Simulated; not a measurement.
# Ga2, a composed functional: a self-consistent calculation at fixed positions

Program: an electronic-structure code (development build), plane waves with its own PAW datasets. The system is an isolated atom, molecule or cluster in a periodic box.

## Input

Lengths are in Å, energies in eV and positions fractional. Keys for the starting density, mixing and convergence are left out.

```yaml
crystal:
  lattice:
    - [12.726236, 0.0, 0.0]
    - [0.0, 12.726236, 0.0]
    - [0.0, 0.0, 12.726236]
  atoms:
    - { symbol: Ga, position: [0.5, 0.5, 0.409941085], spin: 2.0 }
    - { symbol: Ga, position: [0.5, 0.5, 0.590058915] }
kpoints:
  mp_grid: { grid: [1, 1, 1], shift: [0.0, 0.0, 0.0] }
magnetization:
  spin_polarized: true
scf:
  occupations: { method: fermi_dirac }
hamiltonian:
  pseudopotentials: { kind: paw }
  xc: { exchange: { slater: 0.63, rpw86: 0.37 }, correlation: pbe }
basis:
  ecutwfc: 420
```

## Result

- Free energy: -7444.0901 eV per cell, -3722.0450 eV per atom (its zero depends on the PAW datasets)
- Energy extrapolated to zero smearing: -7444.0307 eV per cell
- Valence electrons: 26
- k-points at the start of the run: 1
- Spin: collinear
- Total spin moment of the cell: about 2.0 μB

Electrons near each atom are the smooth valence density's integral over a sphere (radii in Å: Ga 1.40). The spheres may overlap, only waves up to 11 Å⁻¹ are summed, and the values aren't ionic charges. The spin moments are the program's own, from other spheres that don't overlap.

| Atom | Electrons | Spin moment, μB |
|---|---|---|
| Ga 1 | 11.72 | 0.16 |
| Ga 2 | 11.72 | 0.16 |

Long-wave Fourier components of the smooth valence density, as its integral over the cell times exp(-iG·r), in electrons:

| h k l | d, Å | Re | Im |
|---|---|---|---|
| 0 0 1 | 12.726 | -21.4 | 0.00 |
| 0 1 0 | 12.726 | -25.3 | 0.00 |
| 1 0 0 | 12.726 | -25.3 | 0.00 |
| 0 1 1 | 8.999 | 20.8 | 0.00 |
| 0 1 -1 | 8.999 | 20.8 | 0.00 |
| 1 0 1 | 8.999 | 20.8 | 0.00 |
| 1 0 -1 | 8.999 | 20.8 | 0.00 |
| 1 1 0 | 8.999 | 24.6 | 0.00 |
| 1 -1 0 | 8.999 | 24.6 | 0.00 |
| 1 1 1 | 7.348 | -20.3 | 0.00 |
| 1 1 -1 | 7.348 | -20.3 | 0.00 |
| 1 -1 1 | 7.348 | -20.3 | 0.00 |
| 1 -1 -1 | 7.348 | -20.3 | 0.00 |
| 0 0 2 | 6.363 | 10.2 | 0.00 |

This state isn't known to be the ground state.
